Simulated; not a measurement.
# Ir2FeC6N6, a composed functional +U: a self-consistent calculation at fixed positions

Program: an electronic-structure code (development build), plane waves with its own PAW datasets. The cell is a slab in vacuum. It was generated, and needn't be a real material.

## Input

Lengths are in Å, energies in eV and positions fractional. Keys for the starting density, mixing and convergence are left out.

```yaml
crystal:
  lattice:
    - [7.215345, 0.0, 0.0]
    - [-3.31102, -6.31002, 0.0]
    - [0.0, 0.0, 21.79084864]
  atoms:
    - { symbol: Ir, position: [0.468058, 0.531941, 0.390072], spin: 1.0 }
    - { symbol: Ir, position: [0.480287, 0.556183, 0.59255424], spin: -1.0 }
    - { symbol: Fe, position: [0.808928, 0.215387, 0.52528684], spin: 4.0 }
    - { symbol: C, position: [0.680166, 0.340125, 0.47353509] }
    - { symbol: C, position: [0.679802, 0.954667, 0.47236119] }
    - { symbol: C, position: [0.935431, 0.092329, 0.5764551] }
    - { symbol: C, position: [0.942334, 0.476161, 0.57633979] }
    - { symbol: C, position: [0.06497, 0.341123, 0.47431445] }
    - { symbol: C, position: [0.55946, 0.089175, 0.57822012] }
    - { symbol: "N", position: [0.60047, 0.414736, 0.4413389] }
    - { symbol: "N", position: [0.59879, 0.792624, 0.43963431] }
    - { symbol: "N", position: [0.01924, 0.013435, 0.609928] }
    - { symbol: "N", position: [0.020515, 0.631508, 0.60706409] }
    - { symbol: "N", position: [0.218933, 0.406206, 0.44177929] }
    - { symbol: "N", position: [0.400716, 0.010877, 0.60845471] }
kpoints:
  mp_grid: { grid: [3, 3, 1], shift: [0.5, 0.0, 0.0] }
magnetization:
  spin_polarized: true
scf:
  occupations: { method: fermi_dirac, width: 0.0926 }
hamiltonian:
  pseudopotentials: { kind: paw }
  xc:
    exchange: { pbe: { weight: 1.0, kappa: 1.194, mu: 0.1421 } }
    correlation: lda
  hubbard:
    projectors: all-electron-ortho-atomic
    sites:
      - { species: Fe, l: d, u_eff: 1.12 }
      - { species: Ir, l: d, u_eff: 1.92 }
efield:
  axis: 3
  dipole_correction: true
basis:
  ecutwfc: 420
```

## Result

- Free energy: -32106.3483 eV per cell, -2140.4232 eV per atom (its zero depends on the PAW datasets)
- Energy extrapolated to zero smearing: -32106.3153 eV per cell
- Valence electrons: 104
- k-points at the start of the run: 5
- Spin: collinear
- Total spin moment of the cell: about 0.0 μB

Electrons near each atom are the smooth valence density's integral over a sphere (radii in Å: Ir 1.40, Fe 1.40, C 1.06, N 1.02). The spheres may overlap, only waves up to 11 Å⁻¹ are summed, and the values aren't ionic charges. The spin moments are the program's own, from other spheres that don't overlap.

| Atom | Electrons | Spin moment, μB |
|---|---|---|
| Ir 1 | 16.16 | 0.41 |
| Ir 2 | 15.19 | -1.99 |
| Fe 3 | 16.86 | 0.88 |
| C 4 | 4.55 | 0.00 |
| C 5 | 4.23 | 0.00 |
| C 6 | 4.38 | -0.01 |
| C 7 | 4.51 | -0.01 |
| C 8 | 4.38 | 0.00 |
| C 9 | 4.44 | -0.01 |
| N 10 | 5.45 | 0.00 |
| N 11 | 5.25 | 0.04 |
| N 12 | 5.02 | 0.05 |
| N 13 | 5.15 | 0.02 |
| N 14 | 5.34 | 0.03 |
| N 15 | 5.09 | 0.02 |

Long-wave Fourier components of the smooth valence density, as its integral over the cell times exp(-iG·r), in electrons:

| h k l | d, Å | Re | Im |
|---|---|---|---|
| 0 0 1 | 21.791 | -90.3 | 8.75 |
| 0 0 2 | 10.895 | 55.2 | -14.1 |
| 0 0 3 | 7.264 | -13.8 | 13.9 |
| 1 0 0 | 6.389 | -21.2 | 14.7 |
| 0 1 0 | 6.310 | -23.2 | -13.2 |
| 1 -1 0 | 6.136 | 8.99 | 23.9 |
| 1 0 1 | 6.131 | 15.4 | -6.34 |
| 1 0 -1 | 6.131 | 17.6 | -24.9 |
| 0 1 1 | 6.061 | 19.5 | 23.9 |
| 0 1 -1 | 6.061 | 18.2 | 4.90 |
| 1 -1 1 | 5.906 | -0.57 | -30.6 |
| 1 -1 -1 | 5.906 | -8.75 | -13.5 |
| 1 0 2 | 5.511 | -2.44 | 3.33 |
| 1 0 -2 | 5.511 | -7.20 | 32.1 |

This state isn't known to be the ground state.
